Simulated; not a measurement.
# Na2As4In2K4, PBE: a self-consistent calculation at fixed positions

Program: an electronic-structure code (development build), plane waves with its own PAW datasets. The cell is disordered. It was generated, and needn't be a real material.

## Input

Lengths are in Å, energies in eV and positions fractional. Keys for the starting density, mixing and convergence are left out.

```yaml
crystal:
  lattice:
    - [7.667608, -0.668988, 0.625902]
    - [0.80857, 6.896961, 1.174415]
    - [0.123865, -2.112877, 6.73362]
  atoms:
    - { symbol: Na, position: [0.79529, 0.413956, 0.259288] }
    - { symbol: Na, position: [0.566956, 0.91887, 0.693417] }
    - { symbol: As, position: [0.991036, 0.73309, 0.402182] }
    - { symbol: As, position: [0.78573, 0.160553, 0.910466] }
    - { symbol: As, position: [0.094336, 0.156025, 0.084612] }
    - { symbol: As, position: [0.472694, 0.571054, 0.493305] }
    - { symbol: In, position: [0.789603, 0.5565, 0.714674] }
    - { symbol: In, position: [0.39905, 0.238147, 0.290692] }
    - { symbol: K, position: [0.145939, 0.775509, 0.796777] }
    - { symbol: K, position: [0.035142, 0.169233, 0.535987] }
    - { symbol: K, position: [0.423631, 0.3749, 0.870271] }
    - { symbol: K, position: [0.675825, 0.870263, 0.197703] }
kpoints:
  mp_grid: { grid: [3, 3, 3], shift: [0.0, 0.5, 0.5] }
magnetization:
  spin_polarized: false
scf:
  occupations: { method: fermi_dirac }
  lower_state_search: "off"
hamiltonian:
  pseudopotentials: { kind: paw }
  xc: pbe
basis:
  ecutwfc: 420
```

## Result

- Free energy: -39744.5204 eV per cell, -3312.0434 eV per atom (its zero depends on the PAW datasets)
- Energy extrapolated to zero smearing: -39744.4134 eV per cell
- Valence electrons: 140
- k-points at the start of the run: 14
- Spin: not polarised

Electrons near each atom are the smooth valence density's integral over a sphere (radii in Å: Na 1.40, As 1.40, In 1.40, K 1.40). The spheres may overlap, only waves up to 11 Å⁻¹ are summed, and the values aren't ionic charges.

| Atom | Electrons |
|---|---|
| Na 1 | 8.37 |
| Na 2 | 8.30 |
| As 3 | 13.79 |
| As 4 | 13.87 |
| As 5 | 13.82 |
| As 6 | 13.95 |
| In 7 | 11.38 |
| In 8 | 11.40 |
| K 9 | 7.89 |
| K 10 | 7.91 |
| K 11 | 7.89 |
| K 12 | 7.88 |

Long-wave Fourier components of the smooth valence density, as the integral over the cell of the density times exp(-iG·r), in electrons:

| h k l | d, Å | Re | Im |
|---|---|---|---|
| 1 0 0 | 7.652 | 5.22 | 15.6 |
| 0 1 0 | 6.969 | -3.88 | -10.0 |
| 0 0 1 | 6.939 | -7.88 | -1.26 |
| 1 0 1 | 5.502 | -0.63 | -1.25 |
| 1 1 0 | 5.312 | 7.68 | -3.02 |
| 0 1 -1 | 5.297 | 30.4 | -25.7 |
| 1 -1 0 | 5.006 | 17.9 | -5.14 |
| 1 0 -1 | 4.842 | 14.5 | 8.54 |
| 0 1 1 | 4.609 | 9.87 | -29.0 |
| 1 -1 1 | 4.466 | -15.1 | -2.90 |
| 1 1 -1 | 4.253 | 1.61 | -13.2 |
| 1 1 1 | 4.184 | 6.11 | 10.4 |
| 2 0 0 | 3.826 | 13.5 | 2.51 |
| 1 -1 -1 | 3.748 | 0.90 | 23.1 |

This state isn't known to be the ground state.
